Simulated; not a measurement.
# Sc2Cu3PtGa2, LDA +U: a self-consistent calculation at fixed positions

Program: an electronic-structure code (development build), plane waves with its own PAW datasets. The cell is a crystal's, with a point defect. It was generated, and needn't be a real material.

## Input

Lengths are in Å, energies in eV and positions fractional. Keys for the starting density, mixing and convergence are left out.

```yaml
crystal:
  lattice:
    - [-3.033029, -0.050246, 3.059086]
    - [2.94505, -0.023633, 2.971107]
    - [0.026613, 6.125591, -0.073878]
  atoms:
    - { symbol: Sc, position: [0.000786, 0.014054, 0.49101] }
    - { symbol: Sc, position: [0.479151, 0.530174, 0.983831] }
    - { symbol: Cu, position: [0.042886, 0.485743, 0.279193] }
    - { symbol: Pt, position: [0.542692, 0.970161, 0.74262] }
    - { symbol: Cu, position: [0.02961, 0.473515, 0.766468] }
    - { symbol: Cu, position: [0.427944, 0.942145, 0.270406] }
    - { symbol: Ga, position: [0.994891, 0.965308, 0.993022] }
    - { symbol: Ga, position: [0.54438, 0.467667, 0.494973] }
kpoints:
  mp_grid: { grid: [4, 4, 3], shift: [0.0, 0.0, 0.0] }
magnetization:
  spin_polarized: false
scf:
  occupations: { method: fermi_dirac }
hamiltonian:
  pseudopotentials: { kind: paw }
  xc: lda
  hubbard:
    projectors: all-electron-ortho-atomic
    sites: [{ species: Cu, l: d, u_eff: 5.54 }]
basis:
  ecutwfc: 420
```

## Result

- Free energy: -43505.0802 eV per cell, -5438.1350 eV per atom (its zero depends on the PAW datasets)
- Energy extrapolated to zero smearing: -43505.0297 eV per cell
- Valence electrons: 123
- k-points at the start of the run: 26
- Spin: not polarised

Electrons near each atom are the smooth valence density's integral over a sphere (radii in Å: Sc 1.40, Cu 1.40, Pt 1.40, Ga 1.40). The spheres may overlap, only waves up to 11 Å⁻¹ are summed, and the values aren't ionic charges.

| Atom | Electrons |
|---|---|
| Sc 1 | 10.09 |
| Sc 2 | 10.05 |
| Cu 3 | 18.96 |
| Pt 4 | 17.36 |
| Cu 5 | 18.93 |
| Cu 6 | 18.98 |
| Ga 7 | 12.42 |
| Ga 8 | 12.50 |

Eigenvalues of the Hubbard occupation matrices (for one spin):

- Cu 3 3d: 0.97 0.97 0.98 0.98 0.99
- Cu 5 3d: 0.97 0.97 0.98 0.99 0.99
- Cu 6 3d: 0.97 0.97 0.98 0.98 0.98

Long-wave Fourier components of the smooth valence density, as its integral over the cell times exp(-iG·r), in electrons:

| h k l | d, Å | Re | Im |
|---|---|---|---|
| 0 0 1 | 6.124 | -4.44 | -0.99 |
| 1 0 0 | 4.307 | 4.39 | -8.86 |
| 0 1 0 | 4.183 | -3.64 | 5.20 |
| 1 0 -1 | 3.562 | 17.4 | -4.13 |
| 1 0 1 | 3.485 | -4.85 | -0.08 |
| 0 1 -1 | 3.472 | -0.10 | 8.03 |
| 0 1 1 | 3.437 | 7.98 | 2.47 |
| 0 0 2 | 3.062 | -22.4 | 14.5 |
| 1 1 0 | 3.014 | -19.3 | -6.30 |
| 1 -1 0 | 2.988 | -22.4 | 10.3 |
| 1 1 -1 | 2.730 | 11.3 | 4.23 |
| 1 -1 -1 | 2.694 | 9.46 | -1.87 |
| 1 1 1 | 2.678 | -6.32 | 3.50 |
| 1 -1 1 | 2.677 | -2.01 | 8.45 |

This state isn't known to be the ground state.
